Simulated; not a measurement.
# Rh9La3, PBE with spin-orbit coupling: a self-consistent calculation at fixed positions

Program: an electronic-structure code (development build), plane waves with its own PAW datasets. The cell is strained, with displaced atoms. It was generated, and needn't be a real material.

## Input

Lengths are in Å, energies in eV and positions fractional. Keys for the starting density, mixing and convergence are left out.

```yaml
crystal:
  lattice:
    - [2.634427, 4.625746, -0.001125]
    - [-2.67101, 4.646867, -0.002227]
    - [-2.656991, 1.552787, 8.820822]
  atoms:
    - { symbol: Rh, position: [0.607864, 0.81037, 0.228025] }
    - { symbol: Rh, position: [0.561437, 0.379104, 0.245307] }
    - { symbol: Rh, position: [0.102819, 0.32332, 0.250409] }
    - { symbol: Rh, position: [0.350896, 0.213463, 0.743984] }
    - { symbol: Rh, position: [0.930863, 0.678137, 0.724178] }
    - { symbol: Rh, position: [0.443814, 0.621547, 0.754644] }
    - { symbol: La, position: [0.094566, 0.739648, 0.410466] }
    - { symbol: La, position: [0.851211, 0.335526, 0.574777] }
    - { symbol: Rh, position: [0.485539, 0.971178, 0.488179] }
    - { symbol: Rh, position: [0.28894, 0.345642, 0.993769] }
    - { symbol: Rh, position: [0.714023, 0.677032, 0.976228] }
    - { symbol: La, position: [0.96038, 0.997892, 0.981772] }
kpoints:
  mp_grid: { grid: [4, 4, 2], shift: [0.5, 0.5, 0.0] }
magnetization:
  noncollinear: true
  spin_orbit: true
scf:
  occupations: { method: fermi_dirac }
hamiltonian:
  pseudopotentials: { kind: paw_fr }
  xc: pbe
basis:
  ecutwfc: 420
```

## Result

- Free energy: -76412.4793 eV per cell, -6367.7066 eV per atom (its zero depends on the PAW datasets)
- Energy extrapolated to zero smearing: -76412.2687 eV per cell
- Valence electrons: 186
- k-points at the start of the run: 16
- Spin: spinor wavefunctions, with every site's spin moment under 0.01 μB

Electrons near each atom are the smooth valence density's integral over a sphere (radii in Å: Rh 1.40, La 1.40). The spheres may overlap, only waves up to 11 Å⁻¹ are summed, and the values aren't ionic charges.

| Atom | Electrons |
|---|---|
| Rh 1 | 16.43 |
| Rh 2 | 16.32 |
| Rh 3 | 16.44 |
| Rh 4 | 16.52 |
| Rh 5 | 16.59 |
| Rh 6 | 16.39 |
| La 7 | 8.41 |
| La 8 | 8.50 |
| Rh 9 | 16.37 |
| Rh 10 | 16.36 |
| Rh 11 | 16.37 |
| La 12 | 8.32 |

Long-wave Fourier components of the smooth valence density, as its integral over the cell times exp(-iG·r), in electrons:

| h k l | d, Å | Re | Im |
|---|---|---|---|
| 0 0 1 | 8.822 | 8.61 | 2.08 |
| 1 1 0 | 4.567 | -42.6 | -0.01 |
| 0 1 1 | 4.551 | -28.5 | -6.26 |
| 1 0 0 | 4.522 | -24.9 | -2.31 |
| 0 0 2 | 4.411 | -26.9 | 0.21 |
| 1 1 1 | 4.374 | -13.6 | 5.10 |
| 0 1 0 | 4.363 | -21.0 | 3.92 |
| 1 0 -1 | 4.336 | -7.73 | -1.74 |
| 1 1 -1 | 3.798 | 5.95 | 4.67 |
| 0 1 2 | 3.787 | 18.2 | 7.04 |
| 1 0 1 | 3.771 | 10.5 | 5.06 |
| 1 1 2 | 3.486 | -7.15 | 1.81 |
| 0 1 -1 | 3.482 | -3.70 | 2.36 |
| 1 0 -2 | 3.467 | 2.89 | 6.01 |

This state isn't known to be the ground state.
